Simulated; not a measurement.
# Sr2Cr2S4, r2SCAN with spin-orbit coupling: a self-consistent calculation at fixed positions

Program: an electronic-structure code (development build), plane waves with its own PAW datasets. The cell is a known structure type with other elements put in, then strained and with its atoms displaced. It was generated, and needn't be a real material.

## Input

Lengths are in Å, energies in eV and positions fractional. Keys for the starting density, mixing and convergence are left out.

```yaml
crystal:
  lattice:
    - [4.226544, -0.01822, -0.09602]
    - [-0.020502, 4.618552, -0.059348]
    - [-0.212812, -0.116889, 9.140863]
  atoms:
    - { symbol: Sr, position: [0.258212, 0.750446, 0.317465] }
    - { symbol: Sr, position: [0.721881, 0.278797, 0.663523] }
    - { symbol: Cr, position: [0.751057, 0.244799, 0.092463], spin: 3, spin_axis: [-0.02327, -0.01278, 0.99965] }
    - { symbol: Cr, position: [0.248821, 0.73736, 0.919848], spin: -3, spin_axis: [-0.02327, -0.01278, 0.99965] }
    - { symbol: S, position: [0.735227, 0.742403, 0.05394] }
    - { symbol: S, position: [0.273308, 0.256528, 0.954564] }
    - { symbol: S, position: [0.758685, 0.246821, 0.354221] }
    - { symbol: S, position: [0.25647, 0.760399, 0.655342] }
kpoints:
  mp_grid: { grid: [4, 4, 2], shift: [0.0, 0.5, 0.0] }
magnetization:
  noncollinear: true
  spin_orbit: true
scf:
  occupations: { method: fermi_dirac }
hamiltonian:
  pseudopotentials: { kind: paw_fr }
  xc: r2scan
basis:
  ecutwfc: 500
```

## Result

- Free energy: -17499.4310 eV per cell, -2187.4289 eV per atom (its zero depends on the PAW datasets)
- Energy extrapolated to zero smearing: -17499.4177 eV per cell
- Valence electrons: 72
- k-points at the start of the run: 32
- Spin: spinor wavefunctions
- Total spin moment of the cell: about (0.0, 0.0, 0.0) μB

Electrons near each atom are the smooth valence density's integral over a sphere (radii in Å: Sr 1.40, Cr 1.40, S 1.32). The spheres may overlap, only waves up to 11 Å⁻¹ are summed, and the values aren't ionic charges. The spin moments are the program's own, under a smooth weight round each atom that overlaps its neighbours', so an atom can show some of a neighbour's spin and they needn't add up to the total.

| Atom | Electrons | Spin moment (x, y, z), μB |
|---|---|---|
| Sr 1 | 7.97 | 0.00, 0.00, 0.00 |
| Sr 2 | 7.99 | 0.00, 0.00, 0.00 |
| Cr 3 | 13.41 | -0.07, -0.04, 3.11 |
| Cr 4 | 13.41 | 0.07, 0.04, -3.11 |
| S 5 | 5.63 | 0.00, 0.00, -0.01 |
| S 6 | 5.61 | 0.00, 0.00, 0.00 |
| S 7 | 5.42 | 0.00, 0.00, 0.04 |
| S 8 | 5.39 | 0.00, 0.00, -0.04 |

Long-wave Fourier components of the smooth valence density, as its integral over the cell times exp(-iG·r), in electrons:

| h k l | d, Å | Re | Im |
|---|---|---|---|
| 0 0 1 | 9.131 | 18.4 | -1.44 |
| 0 1 0 | 4.617 | -1.76 | 0.07 |
| 0 0 2 | 4.566 | 7.38 | -1.98 |
| 1 0 0 | 4.223 | -2.23 | -0.07 |
| 0 1 -1 | 4.164 | 4.19 | 2.61 |
| 0 1 1 | 4.078 | -5.04 | -0.28 |
| 1 0 -1 | 3.902 | -9.37 | -0.29 |
| 1 0 1 | 3.767 | 8.94 | -2.16 |
| 0 1 -2 | 3.289 | 16.0 | -0.02 |
| 0 1 2 | 3.205 | -16.2 | -0.48 |
| 1 0 -2 | 3.174 | -22.8 | -0.96 |
| 1 -1 0 | 3.131 | -28.6 | -0.39 |
| 1 1 0 | 3.101 | 28.8 | 0.57 |
| 0 0 3 | 3.044 | 16.6 | 1.04 |

This state isn't known to be the ground state.
